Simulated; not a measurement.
# TiY2, r2SCAN: a self-consistent calculation at fixed positions

Program: an electronic-structure code (development build), plane waves with its own PAW datasets. The cell is a known structure type with other elements put in, then strained and with its atoms displaced. It was generated, and needn't be a real material.

## Input

Lengths are in Å, energies in eV and positions fractional. Keys for the starting density, mixing and convergence are left out.

```yaml
crystal:
  lattice:
    - [4.123341, 0.023011, 0.017171]
    - [-2.041742, 3.642354, 0.03811]
    - [0.02692, 0.084532, 6.38082]
  atoms:
    - { symbol: Ti, position: [0.023302, 0.02108, 0.01061] }
    - { symbol: "Y", position: [0.331715, 0.691175, 0.280692] }
    - { symbol: "Y", position: [0.675236, 0.326597, 0.733849] }
kpoints:
  mp_grid: { grid: [5, 5, 3], shift: [0.0, 0.5, 0.0] }
magnetization:
  spin_polarized: false
scf:
  occupations: { method: fermi_dirac, width: 0.0209 }
  lower_state_search: "off"
hamiltonian:
  pseudopotentials: { kind: paw }
  xc: r2scan
basis:
  ecutwfc: 500
```

## Result

- Free energy: -10221.0004 eV per cell, -3407.0001 eV per atom (its zero depends on the PAW datasets)
- Energy extrapolated to zero smearing: -10220.9917 eV per cell
- Valence electrons: 34
- k-points at the start of the run: 38
- Spin: not polarised

Electrons near each atom are the smooth valence density's integral over a sphere (radii in Å: Ti 1.40, Y 1.40). The spheres may overlap, only waves up to 11 Å⁻¹ are summed, and the values aren't ionic charges.

| Atom | Electrons |
|---|---|
| Ti 1 | 10.79 |
| Y 2 | 8.84 |
| Y 3 | 8.82 |

Long-wave Fourier components of the smooth valence density, as its integral over the cell times exp(-iG·r), in electrons:

| h k l | d, Å | Re | Im |
|---|---|---|---|
| 0 0 1 | 6.379 | 7.96 | -0.59 |
| 0 1 0 | 3.653 | 3.09 | -0.82 |
| 1 0 0 | 3.607 | 2.29 | -1.08 |
| 1 -1 0 | 3.574 | 0.69 | -0.37 |
| 0 1 1 | 3.206 | 18.1 | -2.59 |
| 0 0 2 | 3.189 | -3.06 | -0.03 |
| 1 0 1 | 3.167 | -1.52 | -0.97 |
| 0 1 -1 | 3.135 | -1.72 | -0.39 |
| 1 -1 -1 | 3.126 | -0.17 | -0.21 |
| 1 0 -1 | 3.114 | 17.4 | -0.36 |
| 1 -1 1 | 3.111 | 16.6 | -0.71 |
| 0 1 2 | 2.434 | 6.85 | -1.74 |
| 1 0 2 | 2.413 | 11.4 | -2.28 |
| 1 -1 -2 | 2.386 | 12.3 | 1.50 |

This state isn't known to be the ground state.
